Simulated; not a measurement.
# SnMn3N, PBE with spin-orbit coupling: a self-consistent calculation at fixed positions

Program: an electronic-structure code (development build), plane waves with its own PAW datasets. The cell is a known structure type with other elements put in, at an estimated volume. It was generated, and needn't be a real material.

## Input

Lengths are in Å, energies in eV and positions fractional. Keys for the starting density, mixing and convergence are left out.

```yaml
crystal:
  lattice:
    - [4.10549583, 0.0, 0.0]
    - [0.0, 4.10549583, 0.0]
    - [0.0, 0.0, 4.10549583]
  atoms:
    - { symbol: Sn, position: [0.0, 0.0, 0.0] }
    - { symbol: Mn, position: [0.0, 0.5, 0.5], spin: 4.5, spin_axis: [0.0, 0.0, 1.0] }
    - { symbol: Mn, position: [0.5, 0.0, 0.5], spin: -4.5, spin_axis: [0.0, 0.0, 1.0] }
    - { symbol: Mn, position: [0.5, 0.5, 0.0], spin: 4.5, spin_axis: [0.0, 0.0, 1.0] }
    - { symbol: "N", position: [0.5, 0.5, 0.5] }
kpoints:
  mp_grid: { grid: [5, 5, 5], shift: [0.5, 0.5, 0.5] }
magnetization:
  noncollinear: true
  spin_orbit: true
scf:
  occupations: { method: fermi_dirac }
hamiltonian:
  pseudopotentials: { kind: paw_fr }
  xc: pbe
basis:
  ecutwfc: 420
```

## Result

- Free energy: -18108.0177 eV per cell, -3621.6035 eV per atom (its zero depends on the PAW datasets)
- Energy extrapolated to zero smearing: -18107.9546 eV per cell
- Valence electrons: 64
- k-points at the start of the run: 27
- Spin: spinor wavefunctions
- Total spin moment of the cell: about (0.0, 0.0, 3.1) μB

Electrons near each atom are the smooth valence density's integral over a sphere (radii in Å: Sn 1.40, Mn 1.40, N 1.02). The spheres may overlap, only waves up to 11 Å⁻¹ are summed, and the values aren't ionic charges. The spin moments are the program's own, under a smooth weight round each atom that overlaps its neighbours', so an atom can show some of a neighbour's spin and they needn't add up to the total.

| Atom | Electrons | Spin moment (x, y, z), μB |
|---|---|---|
| Sn 1 | 12.40 | 0.00, 0.00, -0.02 |
| Mn 2 | 14.57 | 0.00, 0.00, 2.88 |
| Mn 3 | 14.57 | 0.00, 0.00, -2.84 |
| Mn 4 | 14.57 | 0.00, 0.00, 2.88 |
| N 5 | 4.98 | 0.00, 0.00, 0.14 |

Long-wave Fourier components of the smooth valence density, as its integral over the cell times exp(-iG·r), in electrons:

| h k l | d, Å | Re | Im |
|---|---|---|---|
| 0 0 1 | 4.106 | -5.95 | 0.00 |
| 0 1 0 | 4.106 | -5.96 | 0.00 |
| 1 0 0 | 4.106 | -5.95 | 0.00 |
| 0 1 1 | 2.903 | 1.00 | 0.00 |
| 0 1 -1 | 2.903 | 1.00 | 0.00 |
| 1 0 1 | 2.903 | 1.00 | 0.00 |
| 1 0 -1 | 2.903 | 1.00 | 0.00 |
| 1 1 0 | 2.903 | 1.00 | 0.00 |
| 1 -1 0 | 2.903 | 1.00 | 0.00 |
| 1 1 1 | 2.370 | 30.1 | 0.00 |
| 1 1 -1 | 2.370 | 30.1 | 0.00 |
| 1 -1 1 | 2.370 | 30.1 | 0.00 |
| 1 -1 -1 | 2.370 | 30.1 | 0.00 |
| 0 0 2 | 2.053 | 30.6 | 0.00 |

A later search on this cell and these settings reached a state 13 meV per atom lower, so the state above isn't the ground state.
